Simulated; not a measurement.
# Se2Pd2Ce2O2, a composed functional: a self-consistent calculation at fixed positions

Program: an electronic-structure code (development build), plane waves with its own PAW datasets. The cell is a known structure type with other elements put in, then strained and with its atoms displaced. It was generated, and needn't be a real material.

## Input

Lengths are in Å, energies in eV and positions fractional. Keys for the starting density, mixing and convergence are left out.

```yaml
crystal:
  lattice:
    - [4.082933, 0.004683, 0.014655]
    - [0.004683, 4.070008, 0.001062]
    - [0.031185, 0.00226, 8.695533]
  atoms:
    - { symbol: Se, position: [0.252884, 0.245371, 0.670742] }
    - { symbol: Se, position: [0.756411, 0.766499, 0.331242] }
    - { symbol: Pd, position: [0.24572, 0.763265, 0.495963] }
    - { symbol: Pd, position: [0.752571, 0.283035, 0.503689] }
    - { symbol: Ce, position: [0.245481, 0.261441, 0.155832] }
    - { symbol: Ce, position: [0.743279, 0.723537, 0.83659] }
    - { symbol: O, position: [0.239265, 0.730662, 0.006639] }
    - { symbol: O, position: [0.747837, 0.247976, 0.005474] }
kpoints:
  mp_grid: { grid: [5, 5, 2], shift: [0.0, 0.0, 0.0] }
magnetization:
  spin_polarized: false
scf:
  occupations: { method: fermi_dirac, width: 0.0838 }
  lower_state_search: "off"
hamiltonian:
  pseudopotentials: { kind: paw }
  xc:
    exchange: { pbe: { weight: 1.0, kappa: 0.875, mu: 0.1769 } }
    correlation: lyp
basis:
  ecutwfc: 420
```

## Result

- Free energy: -38963.7029 eV per cell, -4870.4629 eV per atom (its zero depends on the PAW datasets)
- Energy extrapolated to zero smearing: -38963.6050 eV per cell
- Valence electrons: 104
- k-points at the start of the run: 26
- Spin: not polarised

Electrons near each atom are the smooth valence density's integral over a sphere (radii in Å: Se 1.40, Pd 1.40, Ce 1.40, O 0.95). The spheres may overlap, only waves up to 11 Å⁻¹ are summed, and the values aren't ionic charges.

| Atom | Electrons |
|---|---|
| Se 1 | 15.27 |
| Se 2 | 15.28 |
| Pd 3 | 17.51 |
| Pd 4 | 17.51 |
| Ce 5 | 9.29 |
| Ce 6 | 9.25 |
| O 7 | 5.63 |
| O 8 | 5.63 |

Long-wave Fourier components of the smooth valence density, as its integral over the cell times exp(-iG·r), in electrons:

| h k l | d, Å | Re | Im |
|---|---|---|---|
| 0 0 1 | 8.695 | -25.7 | -0.13 |
| 0 0 2 | 4.348 | 19.4 | -0.88 |
| 1 0 0 | 4.083 | 1.09 | 0.01 |
| 0 1 0 | 4.070 | -2.25 | 0.08 |
| 1 0 1 | 3.706 | 9.95 | -1.39 |
| 0 1 1 | 3.687 | 11.4 | -2.05 |
| 1 0 -1 | 3.686 | -10.9 | 0.65 |
| 0 1 -1 | 3.686 | -12.3 | 0.72 |
| 1 0 2 | 2.987 | -24.7 | 0.09 |
| 0 1 2 | 2.972 | -29.5 | 0.61 |
| 0 1 -2 | 2.970 | 25.1 | -0.49 |
| 1 0 -2 | 2.966 | 25.9 | -0.36 |
| 0 0 3 | 2.898 | -1.09 | -2.12 |
| 1 1 0 | 2.886 | 1.54 | -1.51 |

This state isn't known to be the ground state.
